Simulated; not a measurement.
# Hg2Sr2, a composed functional: a self-consistent calculation at fixed positions

Program: an electronic-structure code (development build), plane waves with its own PAW datasets. The cell is strained, with displaced atoms. It was generated, and needn't be a real material.

## Input

Lengths are in Å, energies in eV and positions fractional. Keys for the starting density, mixing and convergence are left out.

```yaml
crystal:
  lattice:
    - [3.946098, 0.083721, -3.837645]
    - [0.012659, 3.932281, -0.071062]
    - [3.978658, -0.058403, 3.870205]
  atoms:
    - { symbol: Hg, position: [0.032247, 0.017981, 0.989091] }
    - { symbol: Hg, position: [0.512552, 0.996858, 0.522685] }
    - { symbol: Sr, position: [0.003039, 0.463879, 0.501904] }
    - { symbol: Sr, position: [0.493454, 0.430418, 0.024257] }
kpoints:
  mp_grid: { grid: [2, 3, 2], shift: [0, 0, 0] }
magnetization:
  spin_polarized: false
scf:
  occupations: { method: fermi_dirac }
hamiltonian:
  pseudopotentials: { kind: paw }
  xc:
    exchange: pbe
    correlation: pbe
    exx: [{ coeff: 0.182, omega: 1.031 }, { coeff: 0.115 }]
basis:
  ecutwfc: 420
```

## Result

The hybrid ran on the mesh above. Its free energy and density were then corrected to a 3×5×3 mesh, by adding the change that a PBE run showed between the two meshes.

- Free energy: -34722.2583 eV per cell, -8680.5646 eV per atom (its zero depends on the PAW datasets)
- Valence electrons: 60
- k-points at the start of the run: 8
- Spin: not polarised

Electrons near each atom are the smooth valence density's integral over a sphere (radii in Å: Hg 1.40, Sr 1.40). The spheres may overlap, only waves up to 11 Å⁻¹ are summed, and the values aren't ionic charges.

| Atom | Electrons |
|---|---|
| Hg 1 | 18.62 |
| Hg 2 | 18.61 |
| Sr 3 | 8.04 |
| Sr 4 | 8.05 |

Long-wave Fourier components of the smooth valence density, as its integral over the cell times exp(-iG·r), in electrons:

| h k l | d, Å | Re | Im |
|---|---|---|---|
| 0 0 1 | 5.547 | 0.04 | 2.58 |
| 1 0 0 | 5.500 | -0.30 | -2.57 |
| 1 0 1 | 3.962 | 17.7 | -4.50 |
| 0 1 0 | 3.930 | 18.7 | -5.34 |
| 1 0 -1 | 3.852 | 17.5 | -4.15 |
| 1 1 0 | 3.245 | -1.09 | -2.08 |
| 0 1 -1 | 3.240 | 0.64 | -6.12 |
| 0 1 1 | 3.175 | 0.17 | 0.66 |
| 1 -1 0 | 3.152 | -0.22 | -0.58 |
| 1 1 -1 | 2.803 | 30.1 | -0.05 |
| 1 1 1 | 2.800 | 31.0 | -3.08 |
| 1 -1 1 | 2.781 | 30.6 | -6.26 |
| 0 0 2 | 2.774 | 30.8 | -3.03 |
| 2 0 0 | 2.750 | 30.2 | -6.19 |

This state isn't known to be the ground state.
